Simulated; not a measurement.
# Bi2S2Te, Hartree-Fock: a self-consistent calculation at fixed positions

Program: an electronic-structure code (development build), plane waves with its own PAW datasets. The cell is a known structure type with other elements put in, then strained and with its atoms displaced. It was generated, and needn't be a real material.

## Input

Lengths are in Å, energies in eV and positions fractional. Keys for the starting density, mixing and convergence are left out.

```yaml
crystal:
  lattice:
    - [4.029312, 0.192995, 0.06836]
    - [-1.847517, 3.629425, -0.047732]
    - [-1.800222, 1.109142, 9.824429]
  atoms:
    - { symbol: Bi, position: [0.377088, 0.532282, 0.202154] }
    - { symbol: Bi, position: [0.557345, 0.398189, 0.83045] }
    - { symbol: S, position: [0.159455, 0.751493, 0.619011] }
    - { symbol: S, position: [0.801836, 0.239648, 0.375122] }
    - { symbol: Te, position: [0.010462, 0.996221, 0.002479] }
kpoints:
  mp_grid: { grid: [4, 4, 1], shift: [0, 0, 0] }
magnetization:
  spin_polarized: false
scf:
  occupations: { method: fermi_dirac, width: 0.0108 }
hamiltonian:
  pseudopotentials: { kind: paw }
  xc: hf
basis:
  ecutwfc: 420
```

## Result

The hybrid ran on the mesh above. Its free energy and density were then corrected to a 5×5×2 mesh, by adding the change that a PBE run showed between the two meshes.

- Free energy: -33210.7704 eV per cell, -6642.1541 eV per atom (its zero depends on the PAW datasets)
- Valence electrons: 58
- k-points at the start of the run: 10
- Spin: not polarised

Electrons near each atom are the smooth valence density's integral over a sphere (radii in Å: Bi 1.40, S 1.32, Te 1.40). The spheres may overlap, only waves up to 11 Å⁻¹ are summed, and the values aren't ionic charges.

| Atom | Electrons |
|---|---|
| Bi 1 | 12.51 |
| Bi 2 | 12.51 |
| S 3 | 5.00 |
| S 4 | 5.09 |
| Te 5 | 14.36 |

Long-wave Fourier components of the smooth valence density, as its integral over the cell times exp(-iG·r), in electrons:

| h k l | d, Å | Re | Im |
|---|---|---|---|
| 0 0 1 | 9.859 | 17.6 | -1.41 |
| 0 0 2 | 4.929 | -2.12 | 2.60 |
| 0 1 0 | 3.689 | -5.43 | -3.39 |
| 1 0 0 | 3.661 | -1.49 | -3.55 |
| 0 1 1 | 3.594 | 6.31 | -0.13 |
| 1 0 -1 | 3.547 | 7.30 | -0.32 |
| 1 -1 -1 | 3.368 | 2.62 | -1.50 |
| 1 -1 0 | 3.340 | 14.2 | -1.51 |
| 0 1 -1 | 3.332 | 2.36 | -3.57 |
| 1 0 1 | 3.327 | -1.86 | -2.04 |
| 0 0 3 | 3.286 | -0.82 | 4.64 |
| 0 1 2 | 3.131 | 30.4 | 0.45 |
| 1 0 -2 | 3.087 | 28.8 | 6.19 |
| 1 -1 -2 | 3.053 | -3.48 | -3.36 |

This state isn't known to be the ground state.
